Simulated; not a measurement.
# B8N9, r2SCAN: a self-consistent calculation at fixed positions

Program: an electronic-structure code (development build), plane waves with its own PAW datasets. The cell is a slab in vacuum. It was generated, and needn't be a real material.

## Input

Lengths are in Å, energies in eV and positions fractional. Keys for the starting density, mixing and convergence are left out.

```yaml
crystal:
  lattice:
    - [7.49059698, 0.0, 0.0]
    - [-3.74529849, 6.48704728, 0.0]
    - [0.0, 0.0, 12.0]
  atoms:
    - { symbol: B, position: [0.0, 0.333333333, 0.5] }
    - { symbol: B, position: [0.0, 0.666666667, 0.5] }
    - { symbol: B, position: [0.333333333, 0.0, 0.5] }
    - { symbol: B, position: [0.333333333, 0.333333333, 0.5] }
    - { symbol: B, position: [0.333333333, 0.666666667, 0.5] }
    - { symbol: B, position: [0.666666667, 0.0, 0.5] }
    - { symbol: B, position: [0.666666667, 0.333333333, 0.5] }
    - { symbol: B, position: [0.666666667, 0.666666667, 0.5] }
    - { symbol: "N", position: [0.11978787, 0.23957574, 0.5] }
    - { symbol: "N", position: [0.111111111, 0.555555556, 0.5] }
    - { symbol: "N", position: [0.11978787, 0.88021213, 0.5] }
    - { symbol: "N", position: [0.444444444, 0.222222222, 0.5] }
    - { symbol: "N", position: [0.444444444, 0.555555556, 0.5] }
    - { symbol: "N", position: [0.444444444, 0.888888889, 0.5] }
    - { symbol: "N", position: [0.777777778, 0.222222222, 0.5] }
    - { symbol: "N", position: [0.777777778, 0.555555556, 0.5] }
    - { symbol: "N", position: [0.76042426, 0.88021213, 0.5] }
kpoints:
  mp_grid: { grid: [3, 3, 1], shift: [0.0, 0.0, 0.0] }
magnetization:
  spin_polarized: true
  initial_magnetization: 1.0
scf:
  occupations: { method: gaussian, width: 0.0747 }
hamiltonian:
  pseudopotentials: { kind: paw }
  xc: r2scan
basis:
  ecutwfc: 500
total_charge: -2
```

## Result

- Free energy: -4731.8640 eV per cell, -278.3449 eV per atom (its zero depends on the PAW datasets)
- Energy extrapolated to zero smearing: -4731.8577 eV per cell
- Valence electrons: 71
- k-points at the start of the run: 3
- Spin: collinear
- Total spin moment of the cell: about 1.2 μB

Electrons near each atom are the smooth valence density's integral over a sphere (radii in Å: B 1.15, N 1.02). The spheres may overlap, only waves up to 11 Å⁻¹ are summed, and the values aren't ionic charges. The spin moments are the program's own, from other spheres that don't overlap.

| Atom | Electrons | Spin moment, μB |
|---|---|---|
| B 1 | 4.71 | 0.00 |
| B 2 | 4.71 | 0.00 |
| B 3 | 4.71 | 0.00 |
| B 4 | 4.71 | 0.00 |
| B 5 | 4.56 | 0.00 |
| B 6 | 4.71 | 0.00 |
| B 7 | 4.57 | 0.00 |
| B 8 | 4.71 | 0.00 |
| N 9 | 5.28 | 0.30 |
| N 10 | 5.58 | 0.04 |
| N 11 | 5.28 | 0.30 |
| N 12 | 5.58 | 0.01 |
| N 13 | 5.58 | 0.04 |
| N 14 | 5.58 | 0.04 |
| N 15 | 5.58 | 0.01 |
| N 16 | 5.58 | 0.01 |
| N 17 | 5.28 | 0.30 |

Long-wave Fourier components of the smooth valence density, as its integral over the cell times exp(-iG·r), in electrons:

| h k l | d, Å | Re | Im |
|---|---|---|---|
| 0 0 1 | 12.000 | -67.2 | 0.00 |
| 0 1 0 | 6.487 | -3.07 | 0.35 |
| 1 0 0 | 6.487 | -3.07 | -0.35 |
| 1 -1 0 | 6.487 | -3.07 | 0.35 |
| 0 0 2 | 6.000 | 60.9 | 0.00 |
| 0 1 1 | 5.707 | 2.95 | -0.34 |
| 0 1 -1 | 5.707 | 2.95 | -0.34 |
| 1 0 1 | 5.707 | 2.95 | 0.34 |
| 1 0 -1 | 5.707 | 2.95 | 0.34 |
| 1 -1 1 | 5.707 | 2.95 | -0.34 |
| 1 -1 -1 | 5.707 | 2.95 | -0.34 |
| 0 1 2 | 4.405 | -2.68 | 0.30 |
| 0 1 -2 | 4.405 | -2.68 | 0.30 |
| 1 0 2 | 4.405 | -2.68 | -0.30 |

This state isn't known to be the ground state.
